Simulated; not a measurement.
# GeBaAs2Se8, PBEsol: a self-consistent calculation at fixed positions

Program: an electronic-structure code (development build), plane waves with its own PAW datasets. The cell is a known structure type with other elements put in, at an estimated volume. It was generated, and needn't be a real material.

## Input

Lengths are in Å, energies in eV and positions fractional. Keys for the starting density, mixing and convergence are left out.

```yaml
crystal:
  lattice:
    - [4.976147, 3.170216, 0.0]
    - [4.976147, -3.170216, 0.0]
    - [0.8322, 0.0, -9.600876]
  atoms:
    - { symbol: Ge, position: [0.0, 0.0, 0.0] }
    - { symbol: Ba, position: [0.0, 0.0, 0.5] }
    - { symbol: As, position: [0.36962, 0.36962, 0.80495] }
    - { symbol: As, position: [0.63038, 0.63038, 0.19505] }
    - { symbol: Se, position: [0.2314, 0.2314, 0.9527] }
    - { symbol: Se, position: [0.7686, 0.7686, 0.0473] }
    - { symbol: Se, position: [0.3175, 0.3175, 0.6172] }
    - { symbol: Se, position: [0.6825, 0.6825, 0.3828] }
    - { symbol: Se, position: [0.7288, 0.2294, 0.826] }
    - { symbol: Se, position: [0.7706, 0.2712, 0.174] }
    - { symbol: Se, position: [0.2712, 0.7706, 0.174] }
    - { symbol: Se, position: [0.2294, 0.7288, 0.826] }
kpoints:
  mp_grid: { grid: [4, 4, 2], shift: [0.5, 0.5, 0.5] }
magnetization:
  spin_polarized: false
scf:
  occupations: { method: fermi_dirac }
  lower_state_search: "off"
hamiltonian:
  pseudopotentials: { kind: paw }
  xc: pbesol
basis:
  ecutwfc: 420
```

## Result

- Free energy: -63120.3178 eV per cell, -5260.0265 eV per atom (its zero depends on the PAW datasets)
- Energy extrapolated to zero smearing: -63120.2866 eV per cell
- Valence electrons: 182
- k-points at the start of the run: 10
- Spin: not polarised

Electrons near each atom are the smooth valence density's integral over a sphere (radii in Å: Ge 1.40, Ba 1.40, As 1.40, Se 1.40). The spheres may overlap, only waves up to 11 Å⁻¹ are summed, and the values aren't ionic charges.

| Atom | Electrons |
|---|---|
| Ge 1 | 13.65 |
| Ba 2 | 7.28 |
| As 3 | 16.92 |
| As 4 | 16.92 |
| Se 5 | 15.90 |
| Se 6 | 15.90 |
| Se 7 | 15.64 |
| Se 8 | 15.64 |
| Se 9 | 15.76 |
| Se 10 | 15.76 |
| Se 11 | 15.76 |
| Se 12 | 15.76 |

Long-wave Fourier components of the smooth valence density, as its integral over the cell times exp(-iG·r), in electrons:

| h k l | d, Å | Re | Im |
|---|---|---|---|
| 0 0 1 | 9.601 | 49.0 | 0.00 |
| 0 1 0 | 5.342 | -7.27 | 0.00 |
| 1 0 0 | 5.342 | -7.27 | 0.00 |
| 1 1 0 | 4.958 | 24.4 | 0.00 |
| 0 0 2 | 4.800 | -7.69 | 0.00 |
| 0 1 1 | 4.763 | 52.6 | 0.00 |
| 1 0 1 | 4.763 | 52.6 | 0.00 |
| 0 1 -1 | 4.578 | -29.8 | 0.00 |
| 1 0 -1 | 4.578 | -29.8 | 0.00 |
| 1 1 1 | 4.569 | -29.9 | 0.00 |
| 1 1 -1 | 4.258 | 62.3 | 0.00 |
| 0 1 2 | 3.656 | 29.8 | 0.00 |
| 1 0 2 | 3.656 | 29.8 | 0.00 |
| 1 1 2 | 3.608 | -35.0 | 0.00 |

This state isn't known to be the ground state.
